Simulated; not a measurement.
# IrO6Ba2Sr, PBE: a self-consistent calculation at fixed positions

Program: an electronic-structure code (development build), plane waves with its own PAW datasets. The cell is disordered. It was generated, and needn't be a real material.

## Input

Lengths are in Å, energies in eV and positions fractional. Keys for the starting density, mixing and convergence are left out.

```yaml
crystal:
  lattice:
    - [5.014797, -0.535108, 0.120787]
    - [0.382714, 4.87984, -0.12384]
    - [-0.900193, -0.257257, 6.633027]
  atoms:
    - { symbol: Ir, position: [0.267593, 0.490971, 0.148981] }
    - { symbol: O, position: [0.966143, 0.812463, 0.321662] }
    - { symbol: O, position: [0.829899, 0.444228, 0.313542] }
    - { symbol: O, position: [0.264811, 0.018413, 0.014521] }
    - { symbol: O, position: [0.735615, 0.269072, 0.086062] }
    - { symbol: O, position: [0.319838, 0.067731, 0.770899] }
    - { symbol: O, position: [0.991271, 0.067241, 0.531301] }
    - { symbol: Ba, position: [0.233677, 0.547617, 0.603224] }
    - { symbol: Ba, position: [0.788257, 0.76849, 0.939666] }
    - { symbol: Sr, position: [0.529252, 0.032715, 0.354779] }
kpoints:
  mp_grid: { grid: [4, 4, 3], shift: [0.5, 0.0, 0.0] }
magnetization:
  spin_polarized: false
scf:
  occupations: { method: fermi_dirac }
  lower_state_search: "off"
hamiltonian:
  pseudopotentials: { kind: paw }
  xc: pbe
basis:
  ecutwfc: 420
```

## Result

- Free energy: -30772.8884 eV per cell, -3077.2888 eV per atom (its zero depends on the PAW datasets)
- Energy extrapolated to zero smearing: -30772.8005 eV per cell
- Valence electrons: 83
- k-points at the start of the run: 24
- Spin: not polarised

Electrons near each atom are the smooth valence density's integral over a sphere (radii in Å: Ir 1.40, O 0.95, Ba 1.40, Sr 1.40). The spheres may overlap, only waves up to 11 Å⁻¹ are summed, and the values aren't ionic charges.

| Atom | Electrons |
|---|---|
| Ir 1 | 15.67 |
| O 2 | 5.45 |
| O 3 | 5.42 |
| O 4 | 5.43 |
| O 5 | 5.46 |
| O 6 | 5.44 |
| O 7 | 5.46 |
| Ba 8 | 7.48 |
| Ba 9 | 7.45 |
| Sr 10 | 8.20 |

Long-wave Fourier components of the smooth valence density, as its integral over the cell times exp(-iG·r), in electrons:

| h k l | d, Å | Re | Im |
|---|---|---|---|
| 0 0 1 | 6.641 | 6.07 | -18.3 |
| 1 0 0 | 5.013 | 3.66 | -11.5 |
| 0 1 0 | 4.880 | -0.42 | -1.40 |
| 1 0 -1 | 4.227 | -9.67 | -1.99 |
| 0 1 -1 | 4.086 | -3.09 | -11.0 |
| 1 0 1 | 3.808 | -1.78 | -3.87 |
| 0 1 1 | 3.795 | -6.68 | 9.88 |
| 1 -1 0 | 3.563 | -2.14 | -0.43 |
| 1 1 0 | 3.434 | -2.62 | 9.47 |
| 0 0 2 | 3.321 | 0.01 | -4.91 |
| 1 1 -1 | 3.224 | -12.5 | 2.46 |
| 1 -1 -1 | 3.167 | -2.32 | -8.97 |
| 1 -1 1 | 3.113 | 4.50 | 4.42 |
| 1 0 -2 | 2.918 | 18.2 | 2.98 |

This state isn't known to be the ground state.
